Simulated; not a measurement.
# Nb2Te8, r2SCAN: a self-consistent calculation at fixed positions

Program: an electronic-structure code (development build), plane waves with its own PAW datasets. The cell is disordered. It was generated, and needn't be a real material.

## Input

Lengths are in Å, energies in eV and positions fractional. Keys for the starting density, mixing and convergence are left out.

```yaml
crystal:
  lattice:
    - [7.479756, -0.599925, 1.441159]
    - [-1.911397, 6.417754, 0.755985]
    - [0.706167, -1.039139, 6.288295]
  atoms:
    - { symbol: Nb, position: [0.12809, 0.167079, 0.616669] }
    - { symbol: Nb, position: [0.55227, 0.571308, 0.440289] }
    - { symbol: Te, position: [0.779173, 0.361609, 0.026267] }
    - { symbol: Te, position: [0.510472, 0.582289, 0.953823] }
    - { symbol: Te, position: [0.880679, 0.859301, 0.037835] }
    - { symbol: Te, position: [0.014143, 0.679506, 0.361352] }
    - { symbol: Te, position: [0.656443, 0.010989, 0.720454] }
    - { symbol: Te, position: [0.485409, 0.003243, 0.345505] }
    - { symbol: Te, position: [0.166047, 0.65614, 0.744887] }
    - { symbol: Te, position: [0.106121, 0.289141, 0.153065] }
kpoints:
  mp_grid: { grid: [3, 3, 3], shift: [0.0, 0.0, 0.5] }
magnetization:
  spin_polarized: false
scf:
  occupations: { method: fermi_dirac, width: 0.014 }
  lower_state_search: "off"
hamiltonian:
  pseudopotentials: { kind: paw }
  xc: r2scan
basis:
  ecutwfc: 500
```

## Result

- Free energy: -65079.7590 eV per cell, -6507.9759 eV per atom (its zero depends on the PAW datasets)
- Energy extrapolated to zero smearing: -65079.7569 eV per cell
- Valence electrons: 154
- k-points at the start of the run: 14
- Spin: not polarised

Electrons near each atom are the smooth valence density's integral over a sphere (radii in Å: Nb 1.40, Te 1.40). The spheres may overlap, only waves up to 11 Å⁻¹ are summed, and the values aren't ionic charges.

| Atom | Electrons |
|---|---|
| Nb 1 | 10.85 |
| Nb 2 | 10.89 |
| Te 3 | 14.05 |
| Te 4 | 14.04 |
| Te 5 | 14.10 |
| Te 6 | 14.01 |
| Te 7 | 14.00 |
| Te 8 | 13.98 |
| Te 9 | 14.03 |
| Te 10 | 14.04 |

Long-wave Fourier components of the smooth valence density, as its integral over the cell times exp(-iG·r), in electrons:

| h k l | d, Å | Re | Im |
|---|---|---|---|
| 1 0 0 | 6.882 | 6.35 | 8.25 |
| 0 1 0 | 6.356 | -5.92 | 11.7 |
| 0 0 1 | 6.104 | 10.2 | -4.20 |
| 1 -1 0 | 5.677 | -1.97 | 11.8 |
| 1 0 1 | 5.442 | 11.1 | 13.5 |
| 1 -1 1 | 4.706 | -2.59 | 2.81 |
| 0 1 1 | 4.466 | -18.2 | -1.77 |
| 0 1 -1 | 4.341 | -8.17 | -9.79 |
| 1 1 0 | 4.059 | -5.41 | 5.32 |
| 1 0 -1 | 4.011 | 5.94 | 23.2 |
| 1 -1 -1 | 3.764 | 24.1 | 10.2 |
| 1 1 1 | 3.730 | 4.27 | 12.0 |
| 2 -1 1 | 3.547 | 12.9 | -15.2 |
| 2 -1 0 | 3.546 | 6.78 | -12.6 |

This state isn't known to be the ground state.
